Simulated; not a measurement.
# B10Sn6Ca4S6N3Rb3, a composed functional: a self-consistent calculation at fixed positions

Program: an electronic-structure code (development build), plane waves with its own PAW datasets. The cell is a stack of two films. It was generated, and needn't be a real material.

## Input

Lengths are in Å, energies in eV and positions fractional. Keys for the starting density, mixing and convergence are left out.

```yaml
crystal:
  lattice:
    - [4.177577, -0.010521, 0.009792]
    - [-2.070533, -7.408907, 0.032145]
    - [0.052416, -0.114271, 22.651483]
  atoms:
    - { symbol: B, position: [0.491688, 0.007109, 0.188965] }
    - { symbol: B, position: [0.040466, 0.090858, 0.459845] }
    - { symbol: B, position: [0.194826, 0.423715, 0.191126] }
    - { symbol: B, position: [0.743649, 0.520395, 0.450714] }
    - { symbol: B, position: [0.563015, 0.597654, 0.182554] }
    - { symbol: B, position: [0.110523, 0.654141, 0.454601] }
    - { symbol: B, position: [0.67392, 0.816896, 0.191365] }
    - { symbol: B, position: [0.177176, 0.88046, 0.463574] }
    - { symbol: B, position: [0.970477, 0.14689, 0.070853] }
    - { symbol: B, position: [0.558535, 0.23754, 0.321701] }
    - { symbol: Sn, position: [0.011519, 0.100046, 0.151167] }
    - { symbol: Sn, position: [0.562276, 0.203895, 0.422521] }
    - { symbol: Sn, position: [0.647418, 0.323043, 0.223145] }
    - { symbol: Sn, position: [0.240705, 0.421405, 0.494944] }
    - { symbol: Sn, position: [0.049097, 0.689693, 0.186311] }
    - { symbol: Sn, position: [0.670233, 0.794808, 0.454638] }
    - { symbol: Ca, position: [0.400992, 0.889927, 0.040196] }
    - { symbol: Ca, position: [0.954649, 0.983554, 0.306451] }
    - { symbol: Ca, position: [0.629291, 0.429618, 0.078296] }
    - { symbol: Ca, position: [0.173908, 0.504732, 0.339698] }
    - { symbol: S, position: [0.296493, 0.710522, 0.672905] }
    - { symbol: S, position: [0.856155, 0.644663, 0.8215] }
    - { symbol: S, position: [0.260768, 0.553675, 0.956489] }
    - { symbol: S, position: [0.657435, 0.318046, 0.61288] }
    - { symbol: S, position: [0.114894, 0.254525, 0.752245] }
    - { symbol: S, position: [0.647579, 0.188237, 0.90424] }
    - { symbol: "N", position: [0.303765, 0.553095, 0.578569] }
    - { symbol: "N", position: [0.729603, 0.492264, 0.710641] }
    - { symbol: "N", position: [0.221149, 0.40294, 0.865508] }
    - { symbol: Rb, position: [0.995149, 0.030943, 0.647319] }
    - { symbol: Rb, position: [0.477941, 0.950288, 0.787109] }
    - { symbol: Rb, position: [0.913524, 0.885821, 0.922741] }
kpoints:
  mp_grid: { grid: [5, 3, 1], shift: [0.0, 0.5, 0.0] }
magnetization:
  spin_polarized: false
scf:
  occupations: { method: gaussian, width: 0.2426 }
  lower_state_search: "off"
hamiltonian:
  pseudopotentials: { kind: paw }
  xc: { exchange: r2scan, correlation: pbesol }
total_charge: 1
basis:
  ecutwfc: 500
```

## Result

- Free energy: -61590.9278 eV per cell, -1924.7165 eV per atom (its zero depends on the PAW datasets)
- Energy extrapolated to zero smearing: -61590.6768 eV per cell
- Valence electrons: 231
- k-points at the start of the run: 8
- Spin: not polarised

Electrons near each atom are the smooth valence density's integral over a sphere (radii in Å: B 1.15, Sn 1.40, Ca 1.40, S 1.32, N 1.02, Rb 1.40). The spheres may overlap, only waves up to 11 Å⁻¹ are summed, and the values aren't ionic charges.

| Atom | Electrons |
|---|---|
| B 1 | 2.74 |
| B 2 | 2.67 |
| B 3 | 2.92 |
| B 4 | 3.09 |
| B 5 | 3.42 |
| B 6 | 3.34 |
| B 7 | 3.19 |
| B 8 | 3.06 |
| B 9 | 2.75 |
| B 10 | 2.56 |
| Sn 11 | 12.73 |
| Sn 12 | 12.35 |
| Sn 13 | 12.44 |
| Sn 14 | 12.42 |
| Sn 15 | 12.76 |
| Sn 16 | 12.61 |
| Ca 17 | 8.30 |
| Ca 18 | 8.32 |
| Ca 19 | 8.30 |
| Ca 20 | 8.34 |
| S 21 | 4.86 |
| S 22 | 4.92 |
| S 23 | 5.03 |
| S 24 | 4.89 |
| S 25 | 4.91 |
| S 26 | 4.96 |
| N 27 | 4.31 |
| N 28 | 3.98 |
| N 29 | 3.99 |
| Rb 30 | 7.52 |
| Rb 31 | 7.51 |
| Rb 32 | 7.54 |

Long-wave Fourier components of the smooth valence density, as its integral over the cell times exp(-iG·r), in electrons:

| h k l | d, Å | Re | Im |
|---|---|---|---|
| 0 0 1 | 22.650 | -11.3 | -35.0 |
| 0 0 2 | 11.325 | -2.24 | -3.68 |
| 0 0 3 | 7.550 | -35.2 | -13.2 |
| 0 1 0 | 7.414 | -6.54 | -8.96 |
| 0 1 1 | 7.067 | 4.25 | 6.41 |
| 0 1 -1 | 7.025 | 19.9 | 4.96 |
| 0 1 2 | 6.232 | -5.91 | 9.00 |
| 0 1 -2 | 6.175 | -3.04 | 3.68 |
| 0 0 4 | 5.663 | 0.76 | 42.7 |
| 0 1 3 | 5.317 | 8.94 | -10.8 |
| 0 1 -3 | 5.264 | 8.55 | 8.15 |
| 0 0 5 | 4.530 | 5.04 | -17.5 |
| 0 1 4 | 4.522 | -16.1 | 12.0 |
| 0 1 -4 | 4.479 | -2.05 | 5.58 |

This state isn't known to be the ground state.
